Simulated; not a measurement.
# Au3Bi3Ce3, a composed functional: a self-consistent calculation at fixed positions

Program: an electronic-structure code (development build), plane waves with its own PAW datasets. The cell is a known structure type with other elements put in, then strained and with its atoms displaced. It was generated, and needn't be a real material.

## Input

Lengths are in Å, energies in eV and positions fractional. Keys for the starting density, mixing and convergence are left out.

```yaml
crystal:
  lattice:
    - [8.170409, -0.00435, -0.001981]
    - [-4.088972, 7.110954, 0.008789]
    - [-0.001038, 0.004716, 4.259869]
  atoms:
    - { symbol: Au, position: [0.987537, 0.990858, 0.961445] }
    - { symbol: Bi, position: [0.741249, 0.994902, 0.490056] }
    - { symbol: Bi, position: [0.241411, 0.23833, 0.496247] }
    - { symbol: Bi, position: [0.972641, 0.737961, 0.500706] }
    - { symbol: Au, position: [0.334946, 0.68208, 0.485276] }
    - { symbol: Au, position: [0.665645, 0.332168, 0.51405] }
    - { symbol: Ce, position: [0.410515, 0.016754, 0.997725] }
    - { symbol: Ce, position: [0.588123, 0.595484, 0.970215] }
    - { symbol: Ce, position: [0.981916, 0.405177, 0.012862] }
kpoints:
  mp_grid: { grid: [3, 3, 4], shift: [0.5, 0.5, 0.5] }
magnetization:
  spin_polarized: false
scf:
  occupations: { method: fermi_dirac }
  lower_state_search: "off"
hamiltonian:
  pseudopotentials: { kind: paw }
  xc: { exchange: b88, correlation: lda }
basis:
  ecutwfc: 420
```

## Result

- Free energy: -97473.1332 eV per cell, -10830.3481 eV per atom (its zero depends on the PAW datasets)
- Energy extrapolated to zero smearing: -97472.6529 eV per cell
- Valence electrons: 138
- k-points at the start of the run: 18
- Spin: not polarised

Electrons near each atom are the smooth valence density's integral over a sphere (radii in Å: Au 1.40, Bi 1.40, Ce 1.40). The spheres may overlap, only waves up to 11 Å⁻¹ are summed, and the values aren't ionic charges.

| Atom | Electrons |
|---|---|
| Au 1 | 17.99 |
| Bi 2 | 12.98 |
| Bi 3 | 12.96 |
| Bi 4 | 12.98 |
| Au 5 | 17.88 |
| Au 6 | 17.94 |
| Ce 7 | 9.31 |
| Ce 8 | 9.31 |
| Ce 9 | 9.30 |

Long-wave Fourier components of the smooth valence density, as its integral over the cell times exp(-iG·r), in electrons:

| h k l | d, Å | Re | Im |
|---|---|---|---|
| 0 1 0 | 7.109 | 8.19 | 1.11 |
| 1 -1 0 | 7.087 | 6.20 | -1.72 |
| 1 0 0 | 7.081 | 5.69 | 4.68 |
| 0 0 1 | 4.260 | -25.8 | 3.48 |
| 1 -2 0 | 4.101 | 27.0 | 7.54 |
| 1 1 0 | 4.098 | 21.1 | 5.93 |
| 2 -1 0 | 4.085 | 26.2 | -6.31 |
| 0 1 1 | 3.658 | 13.0 | 1.35 |
| 1 -1 -1 | 3.654 | 10.5 | -4.33 |
| 1 0 1 | 3.651 | 10.8 | 1.83 |
| 0 1 -1 | 3.651 | 11.3 | -2.87 |
| 1 0 -1 | 3.649 | 15.9 | -1.76 |
| 1 -1 1 | 3.649 | 16.3 | 5.05 |
| 0 2 0 | 3.554 | -1.63 | -0.53 |

This state isn't known to be the ground state.
